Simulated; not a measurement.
# C4Yb2H2, PBE: a self-consistent calculation at fixed positions

Program: an electronic-structure code (development build), plane waves with its own PAW datasets. The cell is a known structure type with other elements put in, at an estimated volume. It was generated, and needn't be a real material.

## Input

Lengths are in Å, energies in eV and positions fractional. Keys for the starting density, mixing and convergence are left out.

```yaml
crystal:
  lattice:
    - [5.77760828, 0.0, 0.0]
    - [0.0, 3.52365179, 0.0]
    - [-1.38908676, 0.0, 3.96659896]
  atoms:
    - { symbol: C, position: [0.571, 0.75, 0.755] }
    - { symbol: C, position: [0.429, 0.25, 0.245] }
    - { symbol: Yb, position: [0.1918, 0.75, 0.331] }
    - { symbol: Yb, position: [0.8082, 0.25, 0.669] }
    - { symbol: C, position: [0.058, 0.75, 0.771] }
    - { symbol: C, position: [0.942, 0.25, 0.229] }
    - { symbol: H, position: [0.582, 0.75, 0.988] }
    - { symbol: H, position: [0.418, 0.25, 0.012] }
kpoints:
  mp_grid: { grid: [4, 5, 5], shift: [0.5, 0.0, 0.5] }
magnetization:
  spin_polarized: true
scf:
  occupations: { method: fermi_dirac }
hamiltonian:
  pseudopotentials: { kind: paw }
  xc: pbe
basis:
  ecutwfc: 420
```

## Result

- Free energy: -28613.6034 eV per cell, -3576.7004 eV per atom (its zero depends on the PAW datasets)
- Energy extrapolated to zero smearing: -28613.5085 eV per cell
- Valence electrons: 66
- k-points at the start of the run: 30
- Spin: collinear, with every site's spin moment under 0.01 μB

Electrons near each atom are the smooth valence density's integral over a sphere (radii in Å: C 1.06, Yb 1.40, H 0.66). The spheres may overlap, only waves up to 11 Å⁻¹ are summed, and the values aren't ionic charges.

| Atom | Electrons |
|---|---|
| C 1 | 3.90 |
| C 2 | 3.90 |
| Yb 3 | 22.67 |
| Yb 4 | 22.67 |
| C 5 | 3.62 |
| C 6 | 3.62 |
| H 7 | 1.05 |
| H 8 | 1.05 |

Long-wave Fourier components of the smooth valence density, as its integral over the cell times exp(-iG·r), in electrons:

| h k l | d, Å | Re | Im |
|---|---|---|---|
| 1 0 0 | 5.453 | 13.7 | 0.00 |
| 0 0 1 | 3.967 | -16.0 | 0.00 |
| 1 0 -1 | 3.874 | 23.8 | 0.00 |
| 1 1 0 | 2.959 | 29.3 | 0.00 |
| 1 -1 0 | 2.959 | -29.3 | 0.00 |
| 1 0 1 | 2.798 | -32.0 | 0.00 |
| 2 0 0 | 2.727 | -16.5 | 0.00 |
| 2 0 -1 | 2.702 | 23.9 | 0.00 |
| 0 1 1 | 2.634 | 18.1 | 0.00 |
| 0 1 -1 | 2.634 | -18.1 | 0.00 |
| 1 1 -1 | 2.607 | -23.4 | 0.00 |
| 1 -1 -1 | 2.607 | 23.4 | 0.00 |
| 1 1 1 | 2.191 | -4.00 | 0.00 |
| 1 -1 1 | 2.191 | 4.00 | 0.00 |

This state isn't known to be the ground state.
